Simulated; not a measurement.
# Th2O8Si2, PBE: a self-consistent calculation at fixed positions

Program: an electronic-structure code (development build), plane waves with its own PAW datasets. The cell is strained, with displaced atoms. It was generated, and needn't be a real material.

## Input

Lengths are in Å, energies in eV and positions fractional. Keys for the starting density, mixing and convergence are left out.

```yaml
crystal:
  lattice:
    - [-3.574175, 3.615127, 3.364274]
    - [3.58121, -3.542473, 3.291595]
    - [3.610232, 3.57853, -3.283803]
  atoms:
    - { symbol: Th, position: [0.015148, 0.012909, 0.01781] }
    - { symbol: Th, position: [0.746723, 0.245882, 0.508403] }
    - { symbol: O, position: [0.500912, 0.33419, 0.151251] }
    - { symbol: O, position: [0.109419, 0.4461, 0.342366] }
    - { symbol: O, position: [0.170385, 0.325629, 0.827809] }
    - { symbol: O, position: [0.115039, 0.787143, 0.669331] }
    - { symbol: O, position: [0.243449, 0.896904, 0.349962] }
    - { symbol: O, position: [0.646967, 0.465175, 0.841902] }
    - { symbol: O, position: [0.56746, 0.899116, 0.652511] }
    - { symbol: O, position: [0.643053, 0.799467, 0.1445] }
    - { symbol: Si, position: [0.513794, 0.496793, 0.985928] }
    - { symbol: Si, position: [0.265535, 0.774777, 0.501249] }
kpoints:
  mp_grid: { grid: [4, 4, 4], shift: [0.5, 0.5, 0.0] }
magnetization:
  spin_polarized: false
scf:
  occupations: { method: fermi_dirac }
  lower_state_search: "off"
hamiltonian:
  pseudopotentials: { kind: paw }
  xc: pbe
basis:
  ecutwfc: 420
```

## Result

- Free energy: -32291.1021 eV per cell, -2690.9252 eV per atom (its zero depends on the PAW datasets)
- Energy extrapolated to zero smearing: -32291.1021 eV per cell
- Valence electrons: 80
- k-points at the start of the run: 32
- Spin: not polarised

Electrons near each atom are the smooth valence density's integral over a sphere (radii in Å: Th 1.40, O 0.95, Si 1.40). The spheres may overlap, only waves up to 11 Å⁻¹ are summed, and the values aren't ionic charges.

| Atom | Electrons |
|---|---|
| Th 1 | 8.35 |
| Th 2 | 8.34 |
| O 3 | 5.85 |
| O 4 | 5.82 |
| O 5 | 5.78 |
| O 6 | 5.84 |
| O 7 | 6.09 |
| O 8 | 6.04 |
| O 9 | 5.91 |
| O 10 | 5.91 |
| Si 11 | 9.23 |
| Si 12 | 9.93 |

Long-wave Fourier components of the smooth valence density, as its integral over the cell times exp(-iG·r), in electrons:

| h k l | d, Å | Re | Im |
|---|---|---|---|
| 0 0 1 | 5.111 | 0.03 | 0.70 |
| 1 -1 0 | 5.060 | -0.14 | -0.94 |
| 1 0 0 | 4.939 | -1.35 | -1.98 |
| 0 1 0 | 4.889 | 1.46 | -1.15 |
| 1 0 -1 | 4.879 | 0.29 | 1.41 |
| 0 1 -1 | 4.832 | -2.88 | -2.41 |
| 1 -1 1 | 3.596 | 24.9 | -1.30 |
| 1 -1 -1 | 3.596 | 24.0 | -0.61 |
| 1 1 -1 | 3.327 | -1.62 | -1.86 |
| 1 0 1 | 2.929 | -5.12 | 5.40 |
| 0 1 1 | 2.918 | -4.01 | -4.66 |
| 2 -1 0 | 2.908 | -4.16 | 4.93 |
| 2 -1 -1 | 2.896 | -5.14 | -3.70 |
| 1 0 -2 | 2.892 | -7.07 | -3.73 |

This state isn't known to be the ground state.
